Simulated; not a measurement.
# I2S2Er2, PBE: a self-consistent calculation at fixed positions

Program: an electronic-structure code (development build), plane waves with its own PAW datasets. The cell is a known structure type with other elements put in, then strained and with its atoms displaced. It was generated, and needn't be a real material.

## Input

Lengths are in Å, energies in eV and positions fractional. Keys for the starting density, mixing and convergence are left out.

```yaml
crystal:
  lattice:
    - [4.438116, 0.030155, -0.002465]
    - [0.030155, 4.405239, 0.032743]
    - [-0.004484, 0.059553, 8.181421]
  atoms:
    - { symbol: I, position: [0.803422, 0.214771, 0.008825] }
    - { symbol: I, position: [0.213519, 0.785547, 0.002814] }
    - { symbol: S, position: [0.264009, 0.27187, 0.654043] }
    - { symbol: S, position: [0.809831, 0.768498, 0.341042] }
    - { symbol: Er, position: [0.291039, 0.219165, 0.246306] }
    - { symbol: Er, position: [0.70728, 0.823253, 0.771886] }
kpoints:
  mp_grid: { grid: [4, 4, 3], shift: [0.0, 0.5, 0.5] }
magnetization:
  spin_polarized: false
scf:
  occupations: { method: fermi_dirac }
  lower_state_search: "off"
hamiltonian:
  pseudopotentials: { kind: paw }
  xc: pbe
basis:
  ecutwfc: 420
```

## Result

- Free energy: -41004.9311 eV per cell, -6834.1552 eV per atom (its zero depends on the PAW datasets)
- Energy extrapolated to zero smearing: -41004.3750 eV per cell
- Valence electrons: 90
- k-points at the start of the run: 24
- Spin: not polarised

Electrons near each atom are the smooth valence density's integral over a sphere (radii in Å: I 1.40, S 1.32, Er 1.40). The spheres may overlap, only waves up to 11 Å⁻¹ are summed, and the values aren't ionic charges.

| Atom | Electrons |
|---|---|
| I 1 | 15.40 |
| I 2 | 15.38 |
| S 3 | 5.14 |
| S 4 | 5.15 |
| Er 5 | 19.97 |
| Er 6 | 20.04 |

Long-wave Fourier components of the smooth valence density, as its integral over the cell times exp(-iG·r), in electrons:

| h k l | d, Å | Re | Im |
|---|---|---|---|
| 0 0 1 | 8.181 | 28.4 | -1.41 |
| 1 0 0 | 4.438 | -0.76 | -0.72 |
| 0 1 0 | 4.405 | 16.9 | -1.51 |
| 0 0 2 | 4.090 | -11.6 | 1.93 |
| 1 0 -1 | 3.903 | 31.0 | 3.59 |
| 0 1 1 | 3.902 | -18.8 | 4.92 |
| 1 0 1 | 3.899 | -20.1 | -0.19 |
| 0 1 -1 | 3.855 | 31.8 | -1.37 |
| 1 1 0 | 3.148 | -14.0 | 4.65 |
| 1 -1 0 | 3.105 | 11.7 | 3.79 |
| 0 1 2 | 3.019 | -14.7 | 3.62 |
| 1 0 -2 | 3.010 | 21.4 | 0.34 |
| 1 0 2 | 3.006 | 4.02 | -0.05 |
| 0 1 -2 | 2.975 | 5.27 | -0.32 |

This state isn't known to be the ground state.
